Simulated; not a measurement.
# Sm4Rh4, r2SCAN: a self-consistent calculation at fixed positions

Program: an electronic-structure code (development build), plane waves with its own PAW datasets. The cell is strained, with displaced atoms. It was generated, and needn't be a real material.

## Input

Lengths are in Å, energies in eV and positions fractional. Keys for the starting density, mixing and convergence are left out.

```yaml
crystal:
  lattice:
    - [6.808998, 3.30515, -0.042101]
    - [-0.049327, 6.708954, 0.036293]
    - [-0.030124, 0.018147, 3.483849]
  atoms:
    - { symbol: Sm, position: [0.277491, 0.07476, 0.495539] }
    - { symbol: Sm, position: [0.246518, 0.632318, 0.487103] }
    - { symbol: Sm, position: [0.739445, 0.375356, 0.496511] }
    - { symbol: Sm, position: [0.766405, 0.842826, 0.455098] }
    - { symbol: Rh, position: [0.013492, 0.995571, 0.000104] }
    - { symbol: Rh, position: [0.014353, 0.495973, 0.997277] }
    - { symbol: Rh, position: [0.500156, 0.243302, 0.026418] }
    - { symbol: Rh, position: [0.519421, 0.758563, 0.985015] }
kpoints:
  mp_grid: { grid: [3, 3, 5], shift: [0.5, 0.5, 0.0] }
magnetization:
  spin_polarized: false
scf:
  occupations: { method: fermi_dirac }
  lower_state_search: standard
hamiltonian:
  pseudopotentials: { kind: paw }
  xc: r2scan
basis:
  ecutwfc: 500
```

## Result

- Free energy: -58678.3459 eV per cell, -7334.7932 eV per atom (its zero depends on the PAW datasets)
- Energy extrapolated to zero smearing: -58677.9854 eV per cell
- Valence electrons: 132
- k-points at the start of the run: 23
- Spin: not polarised

Electrons near each atom are the smooth valence density's integral over a sphere (radii in Å: Sm 1.40, Rh 1.40). The spheres may overlap, only waves up to 11 Å⁻¹ are summed, and the values aren't ionic charges.

| Atom | Electrons |
|---|---|
| Sm 1 | 13.93 |
| Sm 2 | 13.88 |
| Sm 3 | 13.83 |
| Sm 4 | 13.92 |
| Rh 5 | 16.32 |
| Rh 6 | 16.27 |
| Rh 7 | 16.26 |
| Rh 8 | 16.46 |

Long-wave Fourier components of the smooth valence density, as the integral over the cell of the density times exp(-iG·r), in electrons:

| h k l | d, Å | Re | Im |
|---|---|---|---|
| 1 0 0 | 6.832 | -1.57 | -0.71 |
| 0 1 0 | 6.056 | 2.26 | 5.60 |
| 1 1 0 | 5.988 | -1.90 | -1.47 |
| 1 -1 0 | 3.794 | -2.12 | -6.28 |
| 2 1 0 | 3.743 | 3.36 | 0.71 |
| 0 0 1 | 3.483 | 8.89 | -4.75 |
| 2 0 0 | 3.416 | 8.85 | -3.49 |
| 1 2 0 | 3.354 | 9.74 | -9.58 |
| 1 0 -1 | 3.125 | -0.35 | -1.09 |
| 1 0 1 | 3.082 | 2.82 | 0.44 |
| 0 1 1 | 3.042 | 0.16 | -4.36 |
| 0 2 0 | 3.028 | 1.02 | 2.44 |
| 1 1 1 | 3.013 | 1.05 | 2.64 |
| 1 1 -1 | 3.009 | -7.91 | 0.50 |

This state isn't known to be the ground state. Spin polarisation was switched off, and a magnetic state may lie much lower.
